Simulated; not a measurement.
# VOCl4, PBE: a self-consistent calculation at fixed positions

Program: an electronic-structure code (development build), plane waves with its own PAW datasets. The cell is a known structure type with other elements put in, then strained and with its atoms displaced. It was generated, and needn't be a real material.

## Input

Lengths are in Å, energies in eV and positions fractional. Keys for the starting density, mixing and convergence are left out.

```yaml
crystal:
  lattice:
    - [-0.000473, 0.004751, 4.001313]
    - [4.279088, -4.260501, 1.995113]
    - [4.242328, 4.223268, -1.996116]
  atoms:
    - { symbol: V, position: [0.005026, 0.012269, 0.995745] }
    - { symbol: O, position: [0.56352, 0.9938, 0.998382] }
    - { symbol: Cl, position: [0.362499, 0.8008, 0.297183] }
    - { symbol: Cl, position: [0.135844, 0.666915, 0.820798] }
    - { symbol: Cl, position: [0.791977, 0.210354, 0.642532] }
    - { symbol: Cl, position: [0.021449, 0.307123, 0.184024] }
kpoints:
  mp_grid: { grid: [5, 3, 3], shift: [0.0, 0.5, 0.5] }
magnetization:
  spin_polarized: false
scf:
  occupations: { method: fermi_dirac }
  lower_state_search: "off"
hamiltonian:
  pseudopotentials: { kind: paw }
  xc: pbe
basis:
  ecutwfc: 420
```

## Result

- Free energy: -7800.7766 eV per cell, -1300.1294 eV per atom (its zero depends on the PAW datasets)
- Energy extrapolated to zero smearing: -7800.6591 eV per cell
- Valence electrons: 47
- k-points at the start of the run: 23
- Spin: not polarised

Electrons near each atom are the smooth valence density's integral over a sphere (radii in Å: V 1.40, O 0.95, Cl 1.28). The spheres may overlap, only waves up to 11 Å⁻¹ are summed, and the values aren't ionic charges.

| Atom | Electrons |
|---|---|
| V 1 | 12.75 |
| O 2 | 5.51 |
| Cl 3 | 6.11 |
| Cl 4 | 6.07 |
| Cl 5 | 6.05 |
| Cl 6 | 6.17 |

Long-wave Fourier components of the smooth valence density, as its integral over the cell times exp(-iG·r), in electrons:

| h k l | d, Å | Re | Im |
|---|---|---|---|
| 0 1 0 | 6.040 | 15.1 | -1.17 |
| 0 0 1 | 5.988 | 16.2 | -0.69 |
| 0 1 1 | 4.261 | 12.2 | 0.16 |
| 0 1 -1 | 4.244 | 11.8 | 1.94 |
| 1 0 0 | 3.623 | 10.1 | -1.29 |
| 1 0 -1 | 3.622 | 11.7 | -4.00 |
| 1 1 0 | 3.622 | 10.5 | -2.69 |
| 1 1 -1 | 3.616 | 11.5 | -2.46 |
| 0 2 0 | 3.020 | 2.13 | -1.25 |
| 0 0 2 | 2.994 | 4.33 | -0.87 |
| 1 -1 -1 | 2.765 | 1.68 | 3.13 |
| 1 -1 0 | 2.763 | -5.12 | 7.10 |
| 1 2 0 | 2.762 | 2.22 | -0.62 |
| 1 2 -1 | 2.757 | -5.25 | 5.15 |

This state isn't known to be the ground state.
